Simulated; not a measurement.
# N2Zr6, PBE: a self-consistent calculation at fixed positions

Program: an electronic-structure code (development build), plane waves with its own PAW datasets. The cell is a known structure type with other elements put in, at an estimated volume. It was generated, and needn't be a real material.

## Input

Lengths are in Å, energies in eV and positions fractional. Keys for the starting density, mixing and convergence are left out.

```yaml
crystal:
  lattice:
    - [6.141806, 0.0, 0.0]
    - [-3.070903, 5.318963, 0.0]
    - [0.0, 0.0, 5.979558]
  atoms:
    - { symbol: "N", position: [0.0, 0.0, 0.0] }
    - { symbol: "N", position: [0.0, 0.0, 0.5] }
    - { symbol: Zr, position: [0.26, 0.0, 0.25] }
    - { symbol: Zr, position: [0.26, 0.26, 0.75] }
    - { symbol: Zr, position: [0.0, 0.26, 0.25] }
    - { symbol: Zr, position: [0.74, 0.0, 0.75] }
    - { symbol: Zr, position: [0.74, 0.74, 0.25] }
    - { symbol: Zr, position: [0.0, 0.74, 0.75] }
kpoints:
  mp_grid: { grid: [4, 4, 3], shift: [0.0, 0.0, 0.0] }
magnetization:
  spin_polarized: false
scf:
  occupations: { method: fermi_dirac, width: 0.129 }
  lower_state_search: "off"
hamiltonian:
  pseudopotentials: { kind: paw }
  xc: pbe
basis:
  ecutwfc: 420
```

## Result

- Free energy: -25872.5070 eV per cell, -3234.0634 eV per atom (its zero depends on the PAW datasets)
- Energy extrapolated to zero smearing: -25872.3339 eV per cell
- Valence electrons: 82
- k-points at the start of the run: 8
- Spin: not polarised

Electrons near each atom are the smooth valence density's integral over a sphere (radii in Å: N 1.02, Zr 1.40). The spheres may overlap, only waves up to 11 Å⁻¹ are summed, and the values aren't ionic charges.

| Atom | Electrons |
|---|---|
| N 1 | 5.10 |
| N 2 | 5.10 |
| Zr 3 | 10.17 |
| Zr 4 | 10.17 |
| Zr 5 | 10.17 |
| Zr 6 | 10.17 |
| Zr 7 | 10.17 |
| Zr 8 | 10.17 |

Long-wave Fourier components of the smooth valence density, as its integral over the cell times exp(-iG·r), in electrons:

| h k l | d, Å | Re | Im |
|---|---|---|---|
| 0 1 0 | 5.319 | 25.2 | 0.00 |
| 1 0 0 | 5.319 | 25.2 | 0.00 |
| 1 -1 0 | 5.319 | 25.2 | 0.00 |
| 1 1 0 | 3.071 | -6.29 | 0.00 |
| 1 -2 0 | 3.071 | -6.29 | 0.00 |
| 2 -1 0 | 3.071 | -6.29 | 0.00 |
| 0 0 2 | 2.990 | -28.6 | 0.00 |
| 1 1 1 | 2.732 | -21.9 | 0.00 |
| 1 1 -1 | 2.732 | 21.9 | 0.00 |
| 1 -2 1 | 2.732 | -21.9 | 0.00 |
| 1 -2 -1 | 2.732 | 21.9 | 0.00 |
| 2 -1 1 | 2.732 | 21.9 | 0.00 |
| 2 -1 -1 | 2.732 | -21.9 | 0.00 |
| 0 2 0 | 2.659 | -3.88 | 0.00 |

This state isn't known to be the ground state.
